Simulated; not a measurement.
# Be6C2, RPBE: a self-consistent calculation at fixed positions

Program: an electronic-structure code (development build), plane waves with its own PAW datasets. The cell is a known structure type with other elements put in, then strained and with its atoms displaced. It was generated, and needn't be a real material.

## Input

Lengths are in Å, energies in eV and positions fractional. Keys for the starting density, mixing and convergence are left out.

```yaml
crystal:
  lattice:
    - [4.252064, -0.035519, -0.033154]
    - [-2.156792, 3.695864, 0.020986]
    - [-2.167646, 1.24861, 4.079676]
  atoms:
    - { symbol: Be, position: [0.641295, 0.787931, 0.761185] }
    - { symbol: Be, position: [0.263544, 0.093404, 0.762162] }
    - { symbol: Be, position: [0.86335, 0.394554, 0.709827] }
    - { symbol: Be, position: [0.414912, 0.24353, 0.252995] }
    - { symbol: Be, position: [0.718654, 0.899451, 0.262283] }
    - { symbol: Be, position: [0.085045, 0.598354, 0.251594] }
    - { symbol: C, position: [0.996869, 0.977371, 0.050038] }
    - { symbol: C, position: [0.518155, 0.513718, 0.480174] }
kpoints:
  mp_grid: { grid: [5, 5, 5], shift: [0.5, 0.5, 0.5] }
magnetization:
  spin_polarized: false
scf:
  occupations: { method: fermi_dirac }
  lower_state_search: "off"
hamiltonian:
  pseudopotentials: { kind: paw }
  xc: rpbe
total_charge: 1
basis:
  ecutwfc: 420
```

## Result

- Free energy: -1071.2224 eV per cell, -133.9028 eV per atom (its zero depends on the PAW datasets)
- Energy extrapolated to zero smearing: -1071.1977 eV per cell
- Valence electrons: 19
- k-points at the start of the run: 63
- Spin: not polarised

Electrons near each atom are the smooth valence density's integral over a sphere (radii in Å: Be 1.31, C 1.06). The spheres may overlap, only waves up to 11 Å⁻¹ are summed, and the values aren't ionic charges.

| Atom | Electrons |
|---|---|
| Be 1 | 2.59 |
| Be 2 | 2.21 |
| Be 3 | 2.80 |
| Be 4 | 2.82 |
| Be 5 | 3.10 |
| Be 6 | 2.79 |
| C 7 | 4.20 |
| C 8 | 4.29 |

Long-wave Fourier components of the smooth valence density, as its integral over the cell times exp(-iG·r), in electrons:

| h k l | d, Å | Re | Im |
|---|---|---|---|
| 0 0 1 | 4.061 | -0.38 | -1.46 |
| 1 -1 -1 | 3.562 | 0.06 | 0.80 |
| 0 1 0 | 3.519 | 0.24 | 0.65 |
| 1 0 0 | 3.489 | -0.23 | 0.86 |
| 0 1 1 | 3.151 | 5.63 | -0.08 |
| 1 0 -1 | 3.151 | 5.32 | -0.06 |
| 1 -1 0 | 3.147 | 5.23 | -0.62 |
| 1 -1 -2 | 2.371 | 3.46 | 0.24 |
| 0 1 -1 | 2.343 | 3.34 | 0.46 |
| 1 0 1 | 2.326 | 3.29 | -0.58 |
| 1 -2 -1 | 2.139 | 2.73 | -0.05 |
| 2 -1 -1 | 2.126 | 2.68 | -0.25 |
| 1 1 0 | 2.109 | 2.54 | 0.01 |
| 1 0 -2 | 2.039 | -0.14 | 1.37 |

This state isn't known to be the ground state.
